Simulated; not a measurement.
# Al2F12Cs4, PBE: a self-consistent calculation at fixed positions

Program: an electronic-structure code (development build), plane waves with its own PAW datasets. The cell is a slab in vacuum. It was generated, and needn't be a real material.

## Input

Lengths are in Å, energies in eV and positions fractional. Keys for the starting density, mixing and convergence are left out.

```yaml
crystal:
  lattice:
    - [6.302407, 0.0, 0.0]
    - [-0.144818, 12.232186, 0.0]
    - [0.0, 0.0, 22.08226721]
  atoms:
    - { symbol: Al, position: [0.736163, 0.194995, 0.45234427] }
    - { symbol: Al, position: [0.22588, 0.628875, 0.53915495] }
    - { symbol: F, position: [0.759243, 0.364263, 0.43731103] }
    - { symbol: F, position: [0.234466, 0.76202, 0.53939321] }
    - { symbol: F, position: [0.475332, 0.591905, 0.49304527] }
    - { symbol: F, position: [0.963053, 0.021249, 0.60181775] }
    - { symbol: F, position: [0.033254, 0.603032, 0.48365139] }
    - { symbol: F, position: [0.510521, 0.992573, 0.59602662] }
    - { symbol: F, position: [0.471129, 0.810588, 0.40477542] }
    - { symbol: F, position: [0.961246, 0.21568, 0.51788897] }
    - { symbol: F, position: [0.023286, 0.817702, 0.39818226] }
    - { symbol: F, position: [0.513783, 0.210238, 0.50945117] }
    - { symbol: F, position: [0.735708, 0.043703, 0.460043] }
    - { symbol: F, position: [0.183759, 0.468078, 0.55489084] }
    - { symbol: Cs, position: [0.269938, 0.388649, 0.41494935] }
    - { symbol: Cs, position: [0.731104, 0.810544, 0.51749819] }
    - { symbol: Cs, position: [0.273105, 0.016137, 0.48577146] }
    - { symbol: Cs, position: [0.76933, 0.432555, 0.57288718] }
kpoints:
  mp_grid: { grid: [3, 2, 1], shift: [0.0, 0.5, 0.0] }
magnetization:
  spin_polarized: false
scf:
  occupations: { method: fermi_dirac }
hamiltonian:
  pseudopotentials: { kind: paw }
  xc: pbe
basis:
  ecutwfc: 420
efield:
  axis: 3
  dipole_correction: true
  amplitude: -0.119
```

## Result

- Free energy: -33464.9642 eV per cell, -1859.1647 eV per atom (its zero depends on the PAW datasets)
- Energy extrapolated to zero smearing: -33464.7034 eV per cell
- Valence electrons: 126
- k-points at the start of the run: 3
- Spin: not polarised

Electrons near each atom are the smooth valence density's integral over a sphere (radii in Å: Al 1.40, F 0.96, Cs 1.40). The spheres may overlap, only waves up to 11 Å⁻¹ are summed, and the values aren't ionic charges.

| Atom | Electrons |
|---|---|
| Al 1 | 2.34 |
| Al 2 | 3.81 |
| F 3 | 6.61 |
| F 4 | 6.76 |
| F 5 | 6.67 |
| F 6 | 6.44 |
| F 7 | 6.73 |
| F 8 | 6.48 |
| F 9 | 6.46 |
| F 10 | 6.62 |
| F 11 | 6.44 |
| F 12 | 6.66 |
| F 13 | 6.66 |
| F 14 | 6.66 |
| Cs 15 | 6.67 |
| Cs 16 | 6.68 |
| Cs 17 | 6.69 |
| Cs 18 | 6.69 |

Long-wave Fourier components of the smooth valence density, as its integral over the cell times exp(-iG·r), in electrons:

| h k l | d, Å | Re | Im |
|---|---|---|---|
| 0 0 1 | 22.082 | -116 | -0.59 |
| 0 1 0 | 12.232 | 4.07 | 3.03 |
| 0 0 2 | 11.041 | 87.9 | 0.64 |
| 0 1 1 | 10.700 | 0.89 | 0.99 |
| 0 1 -1 | 10.700 | -5.67 | -5.15 |
| 0 1 2 | 8.196 | -6.29 | -4.48 |
| 0 1 -2 | 8.196 | 2.75 | 3.87 |
| 0 0 3 | 7.361 | -52.6 | 0.11 |
| 0 1 3 | 6.307 | 8.98 | 5.32 |
| 0 1 -3 | 6.307 | 3.58 | 0.54 |
| 1 0 0 | 6.302 | 1.14 | 0.18 |
| 0 2 0 | 6.116 | 6.78 | 8.81 |
| 1 0 1 | 6.060 | -2.15 | 1.49 |
| 1 0 -1 | 6.060 | 0.81 | -1.95 |

This state isn't known to be the ground state.
